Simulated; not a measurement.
# Os4Se8, a composed functional: a self-consistent calculation at fixed positions

Program: an electronic-structure code (development build), plane waves with its own PAW datasets. The cell is a crystal's, with a point defect. It was generated, and needn't be a real material. It carries a charge of -1 e.

## Input

Lengths are in Å, energies in eV and positions fractional. Keys for the starting density, mixing and convergence are left out.

```yaml
crystal:
  lattice:
    - [5.934556, 0.002557, -0.001574]
    - [0.002557, 5.923048, -0.013658]
    - [-0.001574, -0.013658, 5.924064]
  atoms:
    - { symbol: Os, position: [0.007202, 0.993055, 0.011869] }
    - { symbol: Os, position: [0.522292, 0.988162, 0.526457] }
    - { symbol: Os, position: [0.517994, 0.472573, 0.995858] }
    - { symbol: Se, position: [0.000951, 0.50697, 0.503082] }
    - { symbol: Os, position: [0.373278, 0.400134, 0.384742] }
    - { symbol: Se, position: [0.134807, 0.605481, 0.908524] }
    - { symbol: Se, position: [0.877297, 0.123151, 0.609797] }
    - { symbol: Se, position: [0.627658, 0.869555, 0.125152] }
    - { symbol: Se, position: [0.621141, 0.624006, 0.618799] }
    - { symbol: Se, position: [0.880384, 0.394942, 0.109362] }
    - { symbol: Se, position: [0.12098, 0.905039, 0.367915] }
    - { symbol: Se, position: [0.389013, 0.122334, 0.897254] }
kpoints:
  mp_grid: { grid: [3, 3, 3], shift: [0.0, 0.0, 0.0] }
magnetization:
  spin_polarized: false
scf:
  occupations: { method: methfessel_paxton, width: 0.0469 }
  lower_state_search: "off"
hamiltonian:
  pseudopotentials: { kind: paw }
  xc: { exchange: { slater: 0.86, rpbe: 0.14 }, correlation: lda }
total_charge: -1
basis:
  ecutwfc: 420
```

## Result

- Free energy: -87869.9050 eV per cell, -7322.4921 eV per atom (its zero depends on the PAW datasets)
- Energy extrapolated to zero smearing: -87869.9052 eV per cell
- Valence electrons: 193
- k-points at the start of the run: 14
- Spin: not polarised

Electrons near each atom are the smooth valence density's integral over a sphere (radii in Å: Os 1.40, Se 1.40). The spheres may overlap, only waves up to 11 Å⁻¹ are summed, and the values aren't ionic charges.

| Atom | Electrons |
|---|---|
| Os 1 | 15.26 |
| Os 2 | 15.27 |
| Os 3 | 15.45 |
| Se 4 | 15.50 |
| Os 5 | 14.99 |
| Se 6 | 15.41 |
| Se 7 | 15.44 |
| Se 8 | 15.35 |
| Se 9 | 15.61 |
| Se 10 | 15.53 |
| Se 11 | 15.46 |
| Se 12 | 15.56 |

Long-wave Fourier components of the smooth valence density, as the integral over the cell of the density times exp(-iG·r), in electrons:

| h k l | d, Å | Re | Im |
|---|---|---|---|
| 1 0 0 | 5.935 | 0.27 | 3.05 |
| 0 0 1 | 5.924 | 2.65 | -1.79 |
| 0 1 0 | 5.923 | -2.10 | 0.43 |
| 0 1 -1 | 4.198 | -4.73 | -1.22 |
| 1 1 0 | 4.194 | -1.74 | -0.26 |
| 1 0 -1 | 4.194 | 0.64 | 2.47 |
| 1 0 1 | 4.191 | -3.26 | -8.83 |
| 1 -1 0 | 4.191 | 0.29 | 1.41 |
| 0 1 1 | 4.179 | 1.14 | -3.30 |
| 1 1 -1 | 3.429 | 5.72 | 5.25 |
| 1 -1 1 | 3.426 | 2.63 | -11.3 |
| 1 1 1 | 3.417 | 3.39 | 0.74 |
| 1 -1 -1 | 3.416 | 6.18 | -5.51 |
| 2 0 0 | 2.967 | 39.4 | -7.45 |

This state isn't known to be the ground state.
